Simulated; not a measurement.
# O6F2C4B2, PBE: a self-consistent calculation at fixed positions

Program: an electronic-structure code (development build), plane waves with its own PAW datasets. The cell is a known structure type with other elements put in, then strained and with its atoms displaced. It was generated, and needn't be a real material.

## Input

Lengths are in Å, energies in eV and positions fractional. Keys for the starting density, mixing and convergence are left out.

```yaml
crystal:
  lattice:
    - [3.879687, 2.242483, -0.004927]
    - [3.882006, -2.2465, -0.008657]
    - [2.594471, -0.008323, -8.396724]
  atoms:
    - { symbol: O, position: [0.060781, 0.969611, 0.224655] }
    - { symbol: O, position: [0.93952, 0.072061, 0.751224] }
    - { symbol: F, position: [0.562075, 0.955653, 0.013298] }
    - { symbol: F, position: [0.030834, 0.452835, 0.500896] }
    - { symbol: C, position: [0.449048, 0.917131, 0.17194] }
    - { symbol: C, position: [0.097517, 0.550369, 0.310699] }
    - { symbol: C, position: [0.557618, 0.083107, 0.811536] }
    - { symbol: C, position: [0.94292, 0.50184, 0.663542] }
    - { symbol: B, position: [0.757792, 0.244435, 0.25879] }
    - { symbol: B, position: [0.25288, 0.747536, 0.755506] }
    - { symbol: O, position: [0.530644, 0.737684, 0.757821] }
    - { symbol: O, position: [0.234617, 0.459225, 0.761093] }
    - { symbol: O, position: [0.423633, 0.264884, 0.246925] }
    - { symbol: O, position: [0.733427, 0.578676, 0.245116] }
kpoints:
  mp_grid: { grid: [5, 5, 2], shift: [0.5, 0.5, 0.0] }
magnetization:
  spin_polarized: false
scf:
  occupations: { method: fermi_dirac }
  lower_state_search: "off"
hamiltonian:
  pseudopotentials: { kind: paw }
  xc: pbe
basis:
  ecutwfc: 420
```

## Result

- Free energy: -6307.3702 eV per cell, -450.5264 eV per atom (its zero depends on the PAW datasets)
- Energy extrapolated to zero smearing: -6307.3212 eV per cell
- Valence electrons: 72
- k-points at the start of the run: 26
- Spin: not polarised

Electrons near each atom are the smooth valence density's integral over a sphere (radii in Å: O 0.95, F 0.96, C 1.06, B 1.15). The spheres may overlap, only waves up to 11 Å⁻¹ are summed, and the values aren't ionic charges.

| Atom | Electrons |
|---|---|
| O 1 | 5.94 |
| O 2 | 5.80 |
| F 3 | 6.90 |
| F 4 | 6.87 |
| C 5 | 4.47 |
| C 6 | 3.93 |
| C 7 | 3.62 |
| C 8 | 3.93 |
| B 9 | 4.92 |
| B 10 | 6.07 |
| O 11 | 6.01 |
| O 12 | 5.96 |
| O 13 | 5.87 |
| O 14 | 5.89 |

Long-wave Fourier components of the smooth valence density, as its integral over the cell times exp(-iG·r), in electrons:

| h k l | d, Å | Re | Im |
|---|---|---|---|
| 0 0 1 | 8.392 | 1.70 | -0.51 |
| 0 0 2 | 4.196 | -28.9 | -2.32 |
| 0 1 0 | 3.841 | -1.22 | 0.85 |
| 1 0 0 | 3.839 | 0.07 | -0.67 |
| 1 1 1 | 3.837 | -0.03 | 2.09 |
| 0 1 1 | 3.717 | 12.5 | 2.40 |
| 1 0 1 | 3.711 | -12.3 | 3.70 |
| 1 1 0 | 3.706 | -12.1 | -0.28 |
| 1 1 2 | 3.307 | -18.2 | 1.21 |
| 1 0 -1 | 3.306 | -16.3 | 1.84 |
| 0 1 -1 | 3.304 | 17.7 | 4.17 |
| 0 1 2 | 3.081 | 2.23 | -2.77 |
| 1 0 2 | 3.075 | 1.93 | 1.47 |
| 1 1 -1 | 3.070 | 1.68 | -0.74 |

This state isn't known to be the ground state.
